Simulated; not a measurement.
# RhF6Ba, r2SCAN: a self-consistent calculation at fixed positions

Program: an electronic-structure code (development build), plane waves with its own PAW datasets. The cell is a known structure type with other elements put in, then strained and with its atoms displaced. It was generated, and needn't be a real material.

## Input

Lengths are in Å, energies in eV and positions fractional. Keys for the starting density, mixing and convergence are left out.

```yaml
crystal:
  lattice:
    - [3.652121, 2.076771, 2.38276]
    - [-3.676243, 2.09405, 2.404311]
    - [0.002903, -4.217157, 2.434301]
  atoms:
    - { symbol: Rh, position: [0.9888, 0.987253, 0.005217] }
    - { symbol: F, position: [0.197443, 0.347896, 0.922481] }
    - { symbol: F, position: [0.916538, 0.225241, 0.334104] }
    - { symbol: F, position: [0.307639, 0.916057, 0.247527] }
    - { symbol: F, position: [0.765452, 0.636405, 0.083535] }
    - { symbol: F, position: [0.081598, 0.761841, 0.68092] }
    - { symbol: F, position: [0.67049, 0.065512, 0.731011] }
    - { symbol: Ba, position: [0.495885, 0.509285, 0.473989] }
kpoints:
  mp_grid: { grid: [4, 4, 4], shift: [0.5, 0.0, 0.0] }
magnetization:
  spin_polarized: false
scf:
  occupations: { method: fermi_dirac }
  lower_state_search: "off"
hamiltonian:
  pseudopotentials: { kind: paw }
  xc: r2scan
basis:
  ecutwfc: 500
```

## Result

- Free energy: -17242.3103 eV per cell, -2155.2888 eV per atom (its zero depends on the PAW datasets)
- Energy extrapolated to zero smearing: -17242.1910 eV per cell
- Valence electrons: 69
- k-points at the start of the run: 32
- Spin: not polarised

Electrons near each atom are the smooth valence density's integral over a sphere (radii in Å: Rh 1.40, F 0.96, Ba 1.40). The spheres may overlap, only waves up to 11 Å⁻¹ are summed, and the values aren't ionic charges.

| Atom | Electrons |
|---|---|
| Rh 1 | 16.53 |
| F 2 | 6.68 |
| F 3 | 6.70 |
| F 4 | 6.73 |
| F 5 | 6.70 |
| F 6 | 6.71 |
| F 7 | 6.69 |
| Ba 8 | 7.32 |

Long-wave Fourier components of the smooth valence density, as its integral over the cell times exp(-iG·r), in electrons:

| h k l | d, Å | Re | Im |
|---|---|---|---|
| 0 0 1 | 4.779 | 12.1 | -1.39 |
| 0 1 0 | 4.765 | 12.4 | 1.75 |
| 1 0 0 | 4.729 | 15.8 | 0.81 |
| 1 -1 0 | 3.664 | 10.1 | 0.87 |
| 0 1 -1 | 3.652 | 9.22 | 0.46 |
| 1 0 -1 | 3.637 | 14.0 | -0.39 |
| 0 1 1 | 3.151 | 6.77 | 1.51 |
| 1 0 1 | 3.140 | 12.3 | 0.45 |
| 1 1 0 | 3.115 | 11.3 | 0.18 |
| 1 -1 -1 | 2.908 | 17.1 | 0.88 |
| 1 -1 1 | 2.907 | 13.4 | -2.51 |
| 1 1 -1 | 2.874 | 16.0 | 2.38 |
| 1 1 1 | 2.407 | -21.7 | -2.49 |
| 0 0 2 | 2.389 | 0.64 | -0.87 |

This state isn't known to be the ground state.
